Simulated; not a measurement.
# AgSm, a composed functional: a self-consistent calculation at fixed positions

Program: an electronic-structure code (development build), plane waves with its own PAW datasets. The cell matches entry 1509544 of the Crystallography Open Database, at 1.049 times its volume per atom.

## Input

Lengths are in Å, energies in eV and positions fractional. Keys for the starting density, mixing and convergence are left out.

```yaml
crystal:
  lattice:
    - [3.731961, 0.0, 0.0]
    - [0.0, 3.731961, 0.0]
    - [0.0, 0.0, 3.731961]
  atoms:
    - { symbol: Ag, position: [0.0, 0.0, 0.0] }
    - { symbol: Sm, position: [0.5, 0.5, 0.5] }
kpoints:
  mp_grid: { grid: [3, 3, 3], shift: [0, 0, 0] }
magnetization:
  spin_polarized: false
scf:
  occupations: { method: fermi_dirac }
hamiltonian:
  pseudopotentials: { kind: paw }
  xc: { preset: r2scan0, exx: 0.196 }
basis:
  ecutwfc: 500
```

## Result

The hybrid ran on the mesh above. Its free energy and density were then corrected to a 5×5×5 mesh, by adding the change that an r2SCAN run showed between the two meshes.

- Free energy: -15854.4615 eV per cell, -7927.2307 eV per atom (its zero depends on the PAW datasets)
- Valence electrons: 35
- Spin: not polarised

Electrons near each atom are the smooth valence density's integral over a sphere (radii in Å: Ag 1.40, Sm 1.40). The spheres may overlap, only waves up to 11 Å⁻¹ are summed, and the values aren't ionic charges.

| Atom | Electrons |
|---|---|
| Ag 1 | 18.14 |
| Sm 2 | 13.72 |

Long-wave Fourier components of the smooth valence density, as its integral over the cell times exp(-iG·r), in electrons:

| h k l | d, Å | Re | Im |
|---|---|---|---|
| 0 0 1 | 3.732 | 4.10 | 0.00 |
| 0 1 0 | 3.732 | 4.09 | 0.00 |
| 1 0 0 | 3.732 | 4.09 | 0.00 |
| 0 1 1 | 2.639 | 19.0 | 0.00 |
| 0 1 -1 | 2.639 | 19.1 | 0.00 |
| 1 0 1 | 2.639 | 19.0 | 0.00 |
| 1 0 -1 | 2.639 | 19.1 | 0.00 |
| 1 1 0 | 2.639 | 19.1 | 0.00 |
| 1 -1 0 | 2.639 | 19.0 | 0.00 |
| 1 1 1 | 2.155 | 3.16 | 0.00 |
| 1 1 -1 | 2.155 | 3.18 | 0.00 |
| 1 -1 1 | 2.155 | 3.13 | 0.00 |
| 1 -1 -1 | 2.155 | 3.13 | 0.00 |
| 0 0 2 | 1.866 | 12.1 | 0.00 |

This state isn't known to be the ground state.
